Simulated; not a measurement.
# K3Zn2Ga4, r2SCAN: a self-consistent calculation at fixed positions

Program: an electronic-structure code (development build), plane waves with its own PAW datasets. The cell is a known structure type with other elements put in, at an estimated volume. It was generated, and needn't be a real material.

## Input

Lengths are in Å, energies in eV and positions fractional. Keys for the starting density, mixing and convergence are left out.

```yaml
crystal:
  lattice:
    - [0.0, 4.355801, 0.0]
    - [8.192067, -2.177901, 0.0]
    - [2.750861, 0.0, -6.434686]
  atoms:
    - { symbol: K, position: [0.1437, 0.2874, 0.41856] }
    - { symbol: K, position: [0.8563, 0.7126, 0.58144] }
    - { symbol: K, position: [0.0, 0.0, 0.0] }
    - { symbol: Zn, position: [0.32838, 0.65676, 0.96341] }
    - { symbol: Zn, position: [0.67162, 0.34324, 0.03659] }
    - { symbol: Ga, position: [0.20638, 0.41276, 0.83267] }
    - { symbol: Ga, position: [0.79362, 0.58724, 0.16733] }
    - { symbol: Ga, position: [0.48895, 0.9779, 0.67972] }
    - { symbol: Ga, position: [0.51105, 0.0221, 0.32028] }
kpoints:
  mp_grid: { grid: [4, 3, 3], shift: [0.0, 0.5, 0.5] }
magnetization:
  spin_polarized: false
scf:
  occupations: { method: fermi_dirac, width: 0.1063 }
  lower_state_search: "off"
hamiltonian:
  pseudopotentials: { kind: paw }
  xc: r2scan
basis:
  ecutwfc: 500
```

## Result

- Free energy: -26438.0995 eV per cell, -2937.5666 eV per atom (its zero depends on the PAW datasets)
- Energy extrapolated to zero smearing: -26437.9967 eV per cell
- Valence electrons: 103
- k-points at the start of the run: 19
- Spin: not polarised

Electrons near each atom are the smooth valence density's integral over a sphere (radii in Å: K 1.40, Zn 1.40, Ga 1.40). The spheres may overlap, only waves up to 11 Å⁻¹ are summed, and the values aren't ionic charges.

| Atom | Electrons |
|---|---|
| K 1 | 7.90 |
| K 2 | 7.90 |
| K 3 | 7.94 |
| Zn 4 | 11.36 |
| Zn 5 | 11.36 |
| Ga 6 | 12.00 |
| Ga 7 | 12.00 |
| Ga 8 | 11.98 |
| Ga 9 | 11.98 |

Long-wave Fourier components of the smooth valence density, as its integral over the cell times exp(-iG·r), in electrons:

| h k l | d, Å | Re | Im |
|---|---|---|---|
| 0 1 0 | 7.533 | -4.83 | 0.00 |
| 0 0 1 | 6.435 | 17.3 | 0.00 |
| 0 1 1 | 6.255 | -24.8 | 0.00 |
| 1 0 0 | 4.184 | -10.5 | 0.00 |
| 1 -1 0 | 4.184 | -10.4 | 0.00 |
| 0 1 -1 | 4.152 | -16.6 | 0.00 |
| 0 2 1 | 4.009 | -9.71 | 0.00 |
| 0 2 0 | 3.766 | 16.7 | 0.00 |
| 1 0 1 | 3.697 | 19.4 | 0.00 |
| 1 -1 -1 | 3.697 | 19.4 | 0.00 |
| 0 1 2 | 3.497 | 5.18 | 0.00 |
| 1 -1 1 | 3.345 | -14.5 | 0.00 |
| 1 0 -1 | 3.345 | -14.5 | 0.00 |
| 1 1 1 | 3.294 | 22.0 | 0.00 |

This state isn't known to be the ground state.
